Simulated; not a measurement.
# B2Ag2P4Cs4, PBE with spin-orbit coupling: a self-consistent calculation at fixed positions

Program: an electronic-structure code (development build), plane waves with its own PAW datasets. The cell is a known structure type with other elements put in, at an estimated volume. It was generated, and needn't be a real material.

## Input

Lengths are in Å, energies in eV and positions fractional. Keys for the starting density, mixing and convergence are left out.

```yaml
crystal:
  lattice:
    - [0.0, 5.252504, 0.0]
    - [6.593793, -2.626252, 0.0]
    - [-0.066949, 2.626252, -10.888309]
  atoms:
    - { symbol: B, position: [0.5, 0.0, 0.0] }
    - { symbol: Ag, position: [0.29713, 0.46063, 0.86637] }
    - { symbol: Ag, position: [0.70287, 0.53937, 0.13363] }
    - { symbol: P, position: [0.46684, 0.30779, 0.37411] }
    - { symbol: P, position: [0.53316, 0.69221, 0.62589] }
    - { symbol: Cs, position: [0.01732, 0.8547, 0.82006] }
    - { symbol: Cs, position: [0.98268, 0.1453, 0.17994] }
    - { symbol: B, position: [0.5, 0.5, 0.5] }
    - { symbol: P, position: [0.33593, 0.76023, 0.08837] }
    - { symbol: P, position: [0.66407, 0.23977, 0.91163] }
    - { symbol: Cs, position: [0.17723, 0.7629, 0.40844] }
    - { symbol: Cs, position: [0.82277, 0.2371, 0.59156] }
kpoints:
  mp_grid: { grid: [4, 3, 2], shift: [0.0, 0.5, 0.0] }
magnetization:
  noncollinear: true
  spin_orbit: true
scf:
  occupations: { method: gaussian, width: 0.2193 }
hamiltonian:
  pseudopotentials: { kind: paw_fr }
  xc: pbe
basis:
  ecutwfc: 420
```

## Result

- Free energy: -41221.9232 eV per cell, -3435.1603 eV per atom (its zero depends on the PAW datasets)
- Energy extrapolated to zero smearing: -41221.9225 eV per cell
- Valence electrons: 100
- k-points at the start of the run: 14
- Spin: spinor wavefunctions, with every site's spin moment under 0.01 μB

Electrons near each atom are the smooth valence density's integral over a sphere (radii in Å: B 1.15, Ag 1.40, P 1.39, Cs 1.40). The spheres may overlap, only waves up to 11 Å⁻¹ are summed, and the values aren't ionic charges.

| Atom | Electrons |
|---|---|
| B 1 | 2.84 |
| Ag 2 | 17.80 |
| Ag 3 | 17.80 |
| P 4 | 4.54 |
| P 5 | 4.54 |
| Cs 6 | 6.70 |
| Cs 7 | 6.70 |
| B 8 | 2.85 |
| P 9 | 4.49 |
| P 10 | 4.49 |
| Cs 11 | 6.71 |
| Cs 12 | 6.71 |

Long-wave Fourier components of the smooth valence density, as its integral over the cell times exp(-iG·r), in electrons:

| h k l | d, Å | Re | Im |
|---|---|---|---|
| 0 0 1 | 10.888 | 19.2 | 0.00 |
| 0 1 0 | 6.594 | -26.5 | 0.00 |
| 0 1 -1 | 5.655 | -14.7 | 0.00 |
| 0 1 1 | 5.625 | -9.24 | 0.00 |
| 0 0 2 | 5.444 | 1.60 | 0.00 |
| 1 0 0 | 4.764 | -8.08 | 0.00 |
| 1 -1 1 | 4.764 | -8.09 | 0.00 |
| 1 0 1 | 4.759 | 10.3 | 0.00 |
| 1 -1 0 | 4.759 | 10.3 | 0.00 |
| 0 1 -2 | 4.211 | -3.90 | 0.00 |
| 0 1 2 | 4.186 | 3.63 | 0.00 |
| 1 0 -1 | 4.054 | -17.9 | 0.00 |
| 1 -1 2 | 4.054 | -17.9 | 0.00 |
| 1 0 2 | 4.045 | 25.5 | 0.00 |

This state isn't known to be the ground state.
